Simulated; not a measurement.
# TlMgF4, PBE: a self-consistent calculation at fixed positions

Program: an electronic-structure code (development build), plane waves with its own PAW datasets. The cell is a known structure type with other elements put in, at an estimated volume. It was generated, and needn't be a real material.

## Input

Lengths are in Å, energies in eV and positions fractional. Keys for the starting density, mixing and convergence are left out.

```yaml
crystal:
  lattice:
    - [3.660565, 0.0, 0.0]
    - [0.0, 3.660565, 0.0]
    - [0.0, 0.0, 6.444456]
  atoms:
    - { symbol: Tl, position: [0.0, 0.0, 0.0] }
    - { symbol: Mg, position: [0.5, 0.5, 0.5] }
    - { symbol: F, position: [0.5, 0.0, 0.5] }
    - { symbol: F, position: [0.0, 0.5, 0.5] }
    - { symbol: F, position: [0.5, 0.5, 0.21] }
    - { symbol: F, position: [0.5, 0.5, 0.79] }
kpoints:
  mp_grid: { grid: [5, 5, 3], shift: [0.5, 0.5, 0.5] }
magnetization:
  spin_polarized: false
scf:
  occupations: { method: fermi_dirac, width: 0.1199 }
  lower_state_search: "off"
hamiltonian:
  pseudopotentials: { kind: paw }
  xc: pbe
basis:
  ecutwfc: 420
```

## Result

- Free energy: -16603.6310 eV per cell, -2767.2718 eV per atom (its zero depends on the PAW datasets)
- Energy extrapolated to zero smearing: -16603.5316 eV per cell
- Valence electrons: 51
- k-points at the start of the run: 12
- Spin: not polarised

Electrons near each atom are the smooth valence density's integral over a sphere (radii in Å: Tl 1.40, Mg 1.40, F 0.96). The spheres may overlap, only waves up to 11 Å⁻¹ are summed, and the values aren't ionic charges.

| Atom | Electrons |
|---|---|
| Tl 1 | 10.98 |
| Mg 2 | 11.45 |
| F 3 | 6.73 |
| F 4 | 6.73 |
| F 5 | 6.64 |
| F 6 | 6.64 |

Long-wave Fourier components of the smooth valence density, as its integral over the cell times exp(-iG·r), in electrons:

| h k l | d, Å | Re | Im |
|---|---|---|---|
| 0 0 1 | 6.444 | -8.18 | 0.00 |
| 0 1 0 | 3.661 | -11.5 | 0.00 |
| 1 0 0 | 3.661 | -11.5 | 0.00 |
| 0 0 2 | 3.222 | 16.2 | 0.00 |
| 0 1 1 | 3.183 | 11.7 | 0.00 |
| 0 1 -1 | 3.183 | 11.7 | 0.00 |
| 1 0 1 | 3.183 | 11.7 | 0.00 |
| 1 0 -1 | 3.183 | 11.7 | 0.00 |
| 1 1 0 | 2.588 | 12.4 | 0.00 |
| 1 -1 0 | 2.588 | 12.4 | 0.00 |
| 0 1 2 | 2.419 | 7.22 | 0.00 |
| 0 1 -2 | 2.419 | 7.22 | 0.00 |
| 1 0 2 | 2.419 | 7.22 | 0.00 |
| 1 0 -2 | 2.419 | 7.22 | 0.00 |

This state isn't known to be the ground state.
